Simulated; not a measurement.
# Pb2LuPt2, PBE: a self-consistent calculation at fixed positions

Program: an electronic-structure code (development build), plane waves with its own PAW datasets. The cell is a known structure type with other elements put in, at an estimated volume. It was generated, and needn't be a real material.

## Input

Lengths are in Å, energies in eV and positions fractional. Keys for the starting density, mixing and convergence are left out.

```yaml
crystal:
  lattice:
    - [0.0, 4.593582, 0.0]
    - [4.593582, 0.0, 0.0]
    - [2.296791, 2.296791, -5.574115]
  atoms:
    - { symbol: Pb, position: [0.37, 0.37, 0.26] }
    - { symbol: Pb, position: [0.63, 0.63, 0.74] }
    - { symbol: Lu, position: [0.0, 0.0, 0.0] }
    - { symbol: Pt, position: [0.75, 0.25, 0.5] }
    - { symbol: Pt, position: [0.25, 0.75, 0.5] }
kpoints:
  mp_grid: { grid: [4, 4, 3], shift: [0.0, 0.0, 0.0] }
magnetization:
  spin_polarized: false
scf:
  occupations: { method: fermi_dirac }
  lower_state_search: "off"
hamiltonian:
  pseudopotentials: { kind: paw }
  xc: pbe
basis:
  ecutwfc: 420
```

## Result

- Free energy: -63591.3755 eV per cell, -12718.2751 eV per atom (its zero depends on the PAW datasets)
- Energy extrapolated to zero smearing: -63591.3038 eV per cell
- Valence electrons: 89
- k-points at the start of the run: 17
- Spin: not polarised

Electrons near each atom are the smooth valence density's integral over a sphere (radii in Å: Pb 1.40, Lu 1.40, Pt 1.40). The spheres may overlap, only waves up to 11 Å⁻¹ are summed, and the values aren't ionic charges.

| Atom | Electrons |
|---|---|
| Pb 1 | 12.31 |
| Pb 2 | 12.31 |
| Lu 3 | 22.57 |
| Pt 4 | 17.06 |
| Pt 5 | 17.06 |

Long-wave Fourier components of the smooth valence density, as its integral over the cell times exp(-iG·r), in electrons:

| h k l | d, Å | Re | Im |
|---|---|---|---|
| 0 0 1 | 5.574 | -10.6 | 0.00 |
| 0 1 0 | 4.247 | 6.42 | 0.00 |
| 0 1 1 | 4.247 | 6.42 | 0.00 |
| 1 0 0 | 4.247 | 6.42 | 0.00 |
| 1 0 1 | 4.247 | 6.42 | 0.00 |
| 1 1 1 | 3.248 | 10.6 | 0.00 |
| 1 -1 0 | 3.248 | 10.6 | 0.00 |
| 0 1 2 | 2.889 | 27.7 | 0.00 |
| 0 1 -1 | 2.889 | 27.7 | 0.00 |
| 1 0 2 | 2.889 | 27.7 | 0.00 |
| 1 0 -1 | 2.889 | 27.7 | 0.00 |
| 1 1 0 | 2.806 | 35.9 | 0.00 |
| 1 1 2 | 2.806 | 35.9 | 0.00 |
| 1 -1 1 | 2.806 | 35.9 | 0.00 |

This state isn't known to be the ground state.
